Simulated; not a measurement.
# N2Si4, PBE: a self-consistent calculation at fixed positions

Program: an electronic-structure code (development build), plane waves with its own PAW datasets. The cell is a known structure type with other elements put in, at an estimated volume. It was generated, and needn't be a real material.

## Input

Lengths are in Å, energies in eV and positions fractional. Keys for the starting density, mixing and convergence are left out.

```yaml
crystal:
  lattice:
    - [0.0, 4.466055, 0.0]
    - [0.0, -2.233027, 4.120736]
    - [3.882829, 2.233027, 0.0]
  atoms:
    - { symbol: "N", position: [0.0, 0.0, 0.0] }
    - { symbol: "N", position: [0.25, 0.5, 0.5] }
    - { symbol: Si, position: [0.67, 0.0, 0.66] }
    - { symbol: Si, position: [0.33, 0.0, 0.34] }
    - { symbol: Si, position: [0.58, 0.5, 0.84] }
    - { symbol: Si, position: [0.92, 0.5, 0.16] }
kpoints:
  mp_grid: { grid: [5, 5, 5], shift: [0.0, 0.5, 0.0] }
magnetization:
  spin_polarized: false
scf:
  occupations: { method: cold, width: 0.2553 }
  lower_state_search: "off"
hamiltonian:
  pseudopotentials: { kind: paw }
  xc: pbe
basis:
  ecutwfc: 420
```

## Result

- Free energy: -3303.8275 eV per cell, -550.6379 eV per atom (its zero depends on the PAW datasets)
- Energy extrapolated to zero smearing: -3303.8286 eV per cell
- Valence electrons: 26
- k-points at the start of the run: 27
- Spin: not polarised

Electrons near each atom are the smooth valence density's integral over a sphere (radii in Å: N 1.02, Si 1.40). The spheres may overlap, only waves up to 11 Å⁻¹ are summed, and the values aren't ionic charges.

| Atom | Electrons |
|---|---|
| N 1 | 4.55 |
| N 2 | 4.55 |
| Si 3 | 3.37 |
| Si 4 | 3.37 |
| Si 5 | 3.37 |
| Si 6 | 3.37 |

Long-wave Fourier components of the smooth valence density, as its integral over the cell times exp(-iG·r), in electrons:

| h k l | d, Å | Re | Im |
|---|---|---|---|
| 1 0 0 | 3.504 | 2.27 | -2.27 |
| 1 0 1 | 3.504 | 2.27 | 2.27 |
| 1 -1 1 | 3.504 | 2.27 | -2.27 |
| 1 -1 0 | 3.504 | 2.27 | 2.27 |
| 0 1 1 | 2.826 | 4.60 | 0.00 |
| 0 1 -1 | 2.826 | 4.60 | 0.00 |
| 1 1 0 | 2.240 | 2.30 | 2.30 |
| 1 1 1 | 2.240 | 2.30 | -2.30 |
| 1 -2 0 | 2.240 | 2.30 | -2.30 |
| 1 -2 1 | 2.240 | 2.30 | 2.30 |
| 1 0 2 | 2.161 | 2.58 | -2.58 |
| 1 0 -1 | 2.161 | 2.58 | 2.58 |
| 1 -1 2 | 2.161 | 2.58 | 2.58 |
| 1 -1 -1 | 2.161 | 2.58 | -2.58 |

This state isn't known to be the ground state.
